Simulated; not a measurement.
# Bi2Ag3K4, PBE: a self-consistent calculation at fixed positions

Program: an electronic-structure code (development build), plane waves with its own PAW datasets. The cell is a crystal's, with a point defect. It was generated, and needn't be a real material.

## Input

Lengths are in Å, energies in eV and positions fractional. Keys for the starting density, mixing and convergence are left out.

```yaml
crystal:
  lattice:
    - [5.610053, 4.521049, -0.035585]
    - [5.484137, -4.362377, -0.047908]
    - [0.050048, -0.009308, -6.634267]
  atoms:
    - { symbol: Bi, position: [0.196766, 0.759704, 0.722932] }
    - { symbol: Bi, position: [0.771939, 0.220306, 0.229837] }
    - { symbol: Ag, position: [0.52586, 0.516139, 0.98167] }
    - { symbol: Ag, position: [0.523134, 0.500433, 0.491658] }
    - { symbol: K, position: [0.667609, 0.010561, 0.745589] }
    - { symbol: K, position: [0.325793, 0.995449, 0.200486] }
    - { symbol: K, position: [0.978209, 0.618344, 0.256155] }
    - { symbol: K, position: [0.065941, 0.351458, 0.771709] }
    - { symbol: Ag, position: [0.977412, 0.01795, 0.482942] }
kpoints:
  mp_grid: { grid: [3, 3, 3], shift: [0.0, 0.0, 0.5] }
magnetization:
  spin_polarized: false
scf:
  occupations: { method: fermi_dirac }
  lower_state_search: "off"
hamiltonian:
  pseudopotentials: { kind: paw }
  xc: pbe
basis:
  ecutwfc: 420
```

## Result

- Free energy: -53716.4518 eV per cell, -5968.4946 eV per atom (its zero depends on the PAW datasets)
- Energy extrapolated to zero smearing: -53716.4160 eV per cell
- Valence electrons: 123
- k-points at the start of the run: 14
- Spin: not polarised

Electrons near each atom are the smooth valence density's integral over a sphere (radii in Å: Bi 1.40, Ag 1.40, K 1.40). The spheres may overlap, only waves up to 11 Å⁻¹ are summed, and the values aren't ionic charges.

| Atom | Electrons |
|---|---|
| Bi 1 | 12.92 |
| Bi 2 | 13.00 |
| Ag 3 | 17.92 |
| Ag 4 | 17.90 |
| K 5 | 7.85 |
| K 6 | 7.83 |
| K 7 | 7.84 |
| K 8 | 7.85 |
| Ag 9 | 18.30 |

Long-wave Fourier components of the smooth valence density, as its integral over the cell times exp(-iG·r), in electrons:

| h k l | d, Å | Re | Im |
|---|---|---|---|
| 1 0 0 | 7.030 | -3.73 | 6.27 |
| 0 1 0 | 6.838 | -9.13 | -1.15 |
| 0 0 1 | 6.634 | -15.1 | -0.52 |
| 1 1 0 | 5.545 | 55.1 | -1.92 |
| 1 0 1 | 4.842 | -2.32 | -2.61 |
| 1 0 -1 | 4.808 | -30.5 | 0.36 |
| 0 1 1 | 4.789 | -26.2 | -3.66 |
| 0 1 -1 | 4.734 | -1.80 | 1.98 |
| 1 -1 0 | 4.440 | 13.0 | 1.08 |
| 1 1 1 | 4.286 | -23.8 | -6.72 |
| 1 1 -1 | 4.223 | -10.9 | -3.54 |
| 1 -1 -1 | 3.695 | -1.28 | -3.80 |
| 1 -1 1 | 3.685 | -27.2 | -0.53 |
| 2 0 0 | 3.515 | 27.1 | -10.7 |

This state isn't known to be the ground state.
